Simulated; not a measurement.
# In2Sb4S8Br2, a composed functional: a self-consistent calculation at fixed positions

Program: an electronic-structure code (development build), plane waves with its own PAW datasets. The cell is a known structure type with other elements put in, at an estimated volume. It was generated, and needn't be a real material.

## Input

Lengths are in Å, energies in eV and positions fractional. Keys for the starting density, mixing and convergence are left out.

```yaml
crystal:
  lattice:
    - [0.0, 3.953626, 0.0]
    - [10.009958, -1.976813, 0.0]
    - [-4.58832, 1.976813, -10.132536]
  atoms:
    - { symbol: In, position: [0.8375, 0.1126, 0.4376] }
    - { symbol: In, position: [0.1625, 0.8874, 0.5624] }
    - { symbol: Sb, position: [0.20117, 0.30474, 0.9024] }
    - { symbol: Sb, position: [0.79883, 0.69526, 0.0976] }
    - { symbol: Sb, position: [0.5478, 0.3252, 0.2296] }
    - { symbol: Sb, position: [0.4522, 0.6748, 0.7704] }
    - { symbol: S, position: [0.2851, 0.9169, 0.3467] }
    - { symbol: S, position: [0.7149, 0.0831, 0.6533] }
    - { symbol: S, position: [0.5941, 0.1646, 0.9764] }
    - { symbol: S, position: [0.4059, 0.8354, 0.0236] }
    - { symbol: S, position: [0.1784, 0.5019, 0.1451] }
    - { symbol: S, position: [0.8216, 0.4981, 0.8549] }
    - { symbol: S, position: [0.9592, 0.1366, 0.2182] }
    - { symbol: S, position: [0.0408, 0.8634, 0.7818] }
    - { symbol: Br, position: [0.3964, 0.3278, 0.535] }
    - { symbol: Br, position: [0.6036, 0.6722, 0.465] }
kpoints:
  mp_grid: { grid: [5, 2, 2], shift: [0.0, 0.0, 0.0] }
magnetization:
  spin_polarized: false
scf:
  occupations: { method: fermi_dirac, width: 0.0775 }
  lower_state_search: "off"
hamiltonian:
  pseudopotentials: { kind: paw }
  xc: { exchange: r2scan, correlation: pbe }
basis:
  ecutwfc: 500
```

## Result

- Free energy: -50057.9822 eV per cell, -3128.6239 eV per atom (its zero depends on the PAW datasets)
- Energy extrapolated to zero smearing: -50057.9822 eV per cell
- Valence electrons: 148
- k-points at the start of the run: 12
- Spin: not polarised

Electrons near each atom are the smooth valence density's integral over a sphere (radii in Å: In 1.40, Sb 1.40, S 1.32, Br 1.40). The spheres may overlap, only waves up to 11 Å⁻¹ are summed, and the values aren't ionic charges.

| Atom | Electrons |
|---|---|
| In 1 | 11.32 |
| In 2 | 11.32 |
| Sb 3 | 12.75 |
| Sb 4 | 12.75 |
| Sb 5 | 12.77 |
| Sb 6 | 12.77 |
| S 7 | 5.34 |
| S 8 | 5.34 |
| S 9 | 5.22 |
| S 10 | 5.22 |
| S 11 | 5.25 |
| S 12 | 5.25 |
| S 13 | 5.26 |
| S 14 | 5.26 |
| Br 15 | 6.14 |
| Br 16 | 6.14 |

Long-wave Fourier components of the smooth valence density, as its integral over the cell times exp(-iG·r), in electrons:

| h k l | d, Å | Re | Im |
|---|---|---|---|
| 0 0 1 | 10.133 | 5.13 | 0.00 |
| 0 1 0 | 9.119 | 1.73 | 0.00 |
| 0 1 -1 | 8.826 | -10.4 | 0.00 |
| 0 1 1 | 5.708 | -36.4 | 0.00 |
| 0 1 -2 | 5.494 | -3.78 | 0.00 |
| 0 0 2 | 5.066 | 3.80 | 0.00 |
| 0 2 -1 | 5.001 | -15.1 | 0.00 |
| 0 2 0 | 4.559 | -25.6 | 0.00 |
| 0 2 -2 | 4.413 | -1.81 | 0.00 |
| 1 0 0 | 3.858 | -8.25 | 0.00 |
| 1 -1 1 | 3.858 | -8.25 | 0.00 |
| 0 1 2 | 3.811 | 26.9 | 0.00 |
| 1 0 1 | 3.736 | 13.1 | 0.00 |
| 1 -1 0 | 3.736 | 13.1 | 0.00 |

This state isn't known to be the ground state.
